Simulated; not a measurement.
# Li2P2H4O4, a composed functional: a self-consistent calculation at fixed positions

Program: an electronic-structure code (development build), plane waves with its own PAW datasets. The cell is strained, with displaced atoms. It was generated, and needn't be a real material.

## Input

Lengths are in Å, energies in eV and positions fractional. Keys for the starting density, mixing and convergence are left out.

```yaml
crystal:
  lattice:
    - [0.009807, 5.30343, -0.015286]
    - [4.839313, -2.643076, 0.059586]
    - [2.053982, 0.021672, -6.202488]
  atoms:
    - { symbol: Li, position: [0.272745, 0.996648, 0.996688] }
    - { symbol: Li, position: [0.744135, 0.992546, 0.001155] }
    - { symbol: P, position: [0.792412, 0.619889, 0.733941] }
    - { symbol: P, position: [0.185553, 0.385478, 0.260103] }
    - { symbol: H, position: [0.663602, 0.682745, 0.594223] }
    - { symbol: H, position: [0.976214, 0.309698, 0.408403] }
    - { symbol: H, position: [0.321936, 0.292623, 0.416202] }
    - { symbol: H, position: [0.011495, 0.692248, 0.591232] }
    - { symbol: O, position: [0.933567, 0.830033, 0.849952] }
    - { symbol: O, position: [0.086797, 0.171811, 0.13068] }
    - { symbol: O, position: [0.63431, 0.285303, 0.830763] }
    - { symbol: O, position: [0.353397, 0.716345, 0.147227] }
kpoints:
  mp_grid: { grid: [4, 4, 3], shift: [0.5, 0.0, 0.0] }
magnetization:
  spin_polarized: false
scf:
  occupations: { method: fermi_dirac }
  lower_state_search: "off"
hamiltonian:
  pseudopotentials: { kind: paw }
  xc: { exchange: rpbe, correlation: pbe }
basis:
  ecutwfc: 420
```

## Result

- Free energy: -4274.7489 eV per cell, -356.2291 eV per atom (its zero depends on the PAW datasets)
- Energy extrapolated to zero smearing: -4274.7489 eV per cell
- Valence electrons: 44
- k-points at the start of the run: 24
- Spin: not polarised

Electrons near each atom are the smooth valence density's integral over a sphere (radii in Å: Li 1.40, P 1.39, H 0.66, O 0.95). The spheres may overlap, only waves up to 11 Å⁻¹ are summed, and the values aren't ionic charges.

| Atom | Electrons |
|---|---|
| Li 1 | 3.83 |
| Li 2 | 3.46 |
| P 3 | 8.29 |
| P 4 | 7.75 |
| H 5 | 0.95 |
| H 6 | 0.88 |
| H 7 | 0.81 |
| H 8 | 0.89 |
| O 9 | 5.98 |
| O 10 | 5.90 |
| O 11 | 5.87 |
| O 12 | 5.89 |

Long-wave Fourier components of the smooth valence density, as its integral over the cell times exp(-iG·r), in electrons:

| h k l | d, Å | Re | Im |
|---|---|---|---|
| 0 0 1 | 6.224 | 14.8 | 0.98 |
| 0 1 0 | 4.615 | 1.80 | 0.17 |
| 1 0 0 | 4.602 | 5.23 | -0.72 |
| 1 -1 0 | 4.595 | 5.17 | -0.75 |
| 0 1 1 | 4.403 | 3.84 | 0.35 |
| 1 0 1 | 4.013 | -14.9 | -1.59 |
| 1 -1 -1 | 3.986 | -16.1 | -0.10 |
| 1 -1 1 | 3.462 | 16.0 | 0.95 |
| 1 0 -1 | 3.451 | 15.3 | -0.99 |
| 0 1 -1 | 3.263 | 9.62 | 0.15 |
| 0 0 2 | 3.112 | -3.90 | -0.87 |
| 0 1 2 | 3.045 | 8.91 | 0.45 |
| 1 0 2 | 2.789 | -8.47 | -1.00 |
| 1 -1 -2 | 2.772 | -9.58 | 1.55 |

This state isn't known to be the ground state.
